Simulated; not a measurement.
# BiZn, PBE: a self-consistent calculation at fixed positions

Program: an electronic-structure code (development build), plane waves with its own PAW datasets. The cell is a known structure type with other elements put in, at an estimated volume. It was generated, and needn't be a real material.

## Input

Lengths are in Å, energies in eV and positions fractional. Keys for the starting density, mixing and convergence are left out.

```yaml
crystal:
  lattice:
    - [3.30088, 0.0, 0.0]
    - [0.0, 3.30088, 0.0]
    - [0.0, 0.0, 4.045422]
  atoms:
    - { symbol: Bi, position: [0.0, 0.0, 0.0] }
    - { symbol: Zn, position: [0.5, 0.5, 0.5] }
kpoints:
  mp_grid: { grid: [5, 5, 5], shift: [0.5, 0.5, 0.5] }
magnetization:
  spin_polarized: false
scf:
  occupations: { method: fermi_dirac }
  lower_state_search: "off"
hamiltonian:
  pseudopotentials: { kind: paw }
  xc: pbe
basis:
  ecutwfc: 420
```

## Result

- Free energy: -15715.1506 eV per cell, -7857.5753 eV per atom (its zero depends on the PAW datasets)
- Energy extrapolated to zero smearing: -15715.1409 eV per cell
- Valence electrons: 27
- k-points at the start of the run: 18
- Spin: not polarised

Electrons near each atom are the smooth valence density's integral over a sphere (radii in Å: Bi 1.40, Zn 1.40). The spheres may overlap, only waves up to 11 Å⁻¹ are summed, and the values aren't ionic charges.

| Atom | Electrons |
|---|---|
| Bi 1 | 12.83 |
| Zn 2 | 11.08 |

Long-wave Fourier components of the smooth valence density, as its integral over the cell times exp(-iG·r), in electrons:

| h k l | d, Å | Re | Im |
|---|---|---|---|
| 0 0 1 | 4.045 | 0.53 | 0.00 |
| 0 1 0 | 3.301 | -0.16 | 0.00 |
| 1 0 0 | 3.301 | -0.16 | 0.00 |
| 0 1 1 | 2.558 | 14.1 | 0.00 |
| 0 1 -1 | 2.558 | 14.1 | 0.00 |
| 1 0 1 | 2.558 | 14.1 | 0.00 |
| 1 0 -1 | 2.558 | 14.1 | 0.00 |
| 1 1 0 | 2.334 | 12.9 | 0.00 |
| 1 -1 0 | 2.334 | 12.9 | 0.00 |
| 0 0 2 | 2.023 | 10.9 | 0.00 |
| 1 1 1 | 2.022 | -1.98 | 0.00 |
| 1 1 -1 | 2.022 | -1.98 | 0.00 |
| 1 -1 1 | 2.022 | -1.98 | 0.00 |
| 1 -1 -1 | 2.022 | -1.98 | 0.00 |

This state isn't known to be the ground state.
